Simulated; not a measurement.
# OGa, a composed functional: a self-consistent calculation at fixed positions

Program: an electronic-structure code (development build), plane waves with its own PAW datasets. The system is an isolated atom, molecule or cluster in a periodic box.

## Input

Lengths are in Å, energies in eV and positions fractional. Keys for the starting density, mixing and convergence are left out.

```yaml
crystal:
  lattice:
    - [11.03296, 0.0, 0.0]
    - [0.0, 10.118509, 0.0]
    - [0.0, 0.0, 11.498389]
  atoms:
    - { symbol: O, position: [0.629683, 0.675165, 0.796679] }
    - { symbol: Ga, position: [0.562874, 0.596407, 0.632951] }
kpoints:
  mp_grid: { grid: [1, 1, 1], shift: [0.0, 0.0, 0.0] }
magnetization:
  spin_polarized: false
scf:
  occupations: { method: fermi_dirac }
  lower_state_search: "off"
hamiltonian:
  pseudopotentials: { kind: paw }
  xc:
    exchange: { pbe: { weight: 1.0, kappa: 0.961, mu: 0.1803 } }
    correlation: pbe
basis:
  ecutwfc: 420
```

## Result

- Free energy: -4326.2211 eV per cell, -2163.1105 eV per atom (its zero depends on the PAW datasets)
- Energy extrapolated to zero smearing: -4326.0866 eV per cell
- Valence electrons: 19
- k-points at the start of the run: 1
- Spin: not polarised

Electrons near each atom are the smooth valence density's integral over a sphere (radii in Å: O 0.95, Ga 1.40). The spheres may overlap, only waves up to 11 Å⁻¹ are summed, and the values aren't ionic charges.

| Atom | Electrons |
|---|---|
| O 1 | 5.27 |
| Ga 2 | 11.51 |

Long-wave Fourier components of the smooth valence density, as its integral over the cell times exp(-iG·r), in electrons:

| h k l | d, Å | Re | Im |
|---|---|---|---|
| 0 0 1 | 11.498 | -6.39 | 15.0 |
| 1 0 0 | 11.033 | -15.5 | 9.21 |
| 0 1 0 | 10.118 | -12.8 | 12.4 |
| 1 0 1 | 7.961 | -1.43 | -13.8 |
| 1 0 -1 | 7.961 | 13.8 | 10.3 |
| 0 1 1 | 7.596 | -4.35 | -12.7 |
| 0 1 -1 | 7.596 | 15.8 | 6.83 |
| 1 1 0 | 7.457 | 4.35 | -15.5 |
| 1 -1 0 | 7.457 | 17.3 | 4.15 |
| 1 1 1 | 6.257 | 7.60 | 7.52 |
| 1 1 -1 | 6.257 | -17.2 | 2.20 |
| 1 -1 1 | 6.257 | -9.28 | 12.5 |
| 1 -1 -1 | 6.257 | -2.58 | -14.8 |
| 0 0 2 | 5.749 | -5.82 | -7.97 |

This state isn't known to be the ground state.
